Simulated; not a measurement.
# Mg2Cr4O8, a composed functional: a self-consistent calculation at fixed positions

Program: an electronic-structure code (development build), plane waves with its own PAW datasets. The cell is strained, with displaced atoms. It was generated, and needn't be a real material.

## Input

Lengths are in Å, energies in eV and positions fractional. Keys for the starting density, mixing and convergence are left out.

```yaml
crystal:
  lattice:
    - [0.030384, 4.221772, 4.118347]
    - [4.216624, -0.038527, 4.187258]
    - [4.218694, 4.292752, -0.040596]
  atoms:
    - { symbol: Mg, position: [0.12414, 0.127265, 0.125089] }
    - { symbol: Mg, position: [0.876488, 0.873797, 0.876064] }
    - { symbol: Cr, position: [0.493475, 0.492974, 0.511463] }
    - { symbol: Cr, position: [0.996696, 0.508589, 0.499833] }
    - { symbol: Cr, position: [0.501183, 0.503039, 0.992996] }
    - { symbol: Cr, position: [0.497206, 0.986875, 0.500929] }
    - { symbol: O, position: [0.260065, 0.259524, 0.253783] }
    - { symbol: O, position: [0.28483, 0.737071, 0.7409] }
    - { symbol: O, position: [0.267523, 0.24948, 0.714756] }
    - { symbol: O, position: [0.740293, 0.275959, 0.737487] }
    - { symbol: O, position: [0.71259, 0.262027, 0.2584] }
    - { symbol: O, position: [0.746592, 0.738171, 0.732357] }
    - { symbol: O, position: [0.26012, 0.717227, 0.262451] }
    - { symbol: O, position: [0.742625, 0.739843, 0.279212] }
kpoints:
  mp_grid: { grid: [4, 4, 4], shift: [0.0, 0.0, 0.5] }
magnetization:
  spin_polarized: false
scf:
  occupations: { method: cold, width: 0.0622 }
  lower_state_search: "off"
hamiltonian:
  pseudopotentials: { kind: paw }
  xc: { exchange: r2scan, correlation: pbe }
basis:
  ecutwfc: 500
```

## Result

- Free energy: -21937.7915 eV per cell, -1566.9851 eV per atom (its zero depends on the PAW datasets)
- Energy extrapolated to zero smearing: -21937.7957 eV per cell
- Valence electrons: 124
- k-points at the start of the run: 32
- Spin: not polarised

Electrons near each atom are the smooth valence density's integral over a sphere (radii in Å: Mg 1.40, Cr 1.40, O 0.95). The spheres may overlap, only waves up to 11 Å⁻¹ are summed, and the values aren't ionic charges.

| Atom | Electrons |
|---|---|
| Mg 1 | 9.71 |
| Mg 2 | 9.72 |
| Cr 3 | 13.87 |
| Cr 4 | 13.91 |
| Cr 5 | 13.84 |
| Cr 6 | 13.93 |
| O 7 | 5.77 |
| O 8 | 5.81 |
| O 9 | 5.78 |
| O 10 | 5.77 |
| O 11 | 5.77 |
| O 12 | 5.79 |
| O 13 | 5.77 |
| O 14 | 5.77 |

Long-wave Fourier components of the smooth valence density, as its integral over the cell times exp(-iG·r), in electrons:

| h k l | d, Å | Re | Im |
|---|---|---|---|
| 0 0 1 | 4.912 | -15.8 | 1.24 |
| 0 1 0 | 4.909 | -15.5 | 1.15 |
| 1 1 1 | 4.850 | 15.7 | 0.97 |
| 1 0 0 | 4.803 | -15.7 | -0.35 |
| 1 0 1 | 4.275 | 0.09 | -1.12 |
| 0 1 1 | 4.202 | -0.16 | -1.82 |
| 1 1 0 | 4.172 | -0.09 | 0.36 |
| 0 1 -1 | 3.025 | 14.8 | -0.31 |
| 1 1 2 | 3.009 | -14.9 | 0.35 |
| 1 -1 0 | 2.985 | 14.9 | -0.69 |
| 1 2 1 | 2.971 | -14.8 | 3.20 |
| 1 0 -1 | 2.950 | 14.8 | 1.37 |
| 2 1 1 | 2.948 | -14.7 | -0.37 |
| 1 0 2 | 2.591 | -24.5 | 0.51 |

This state isn't known to be the ground state.
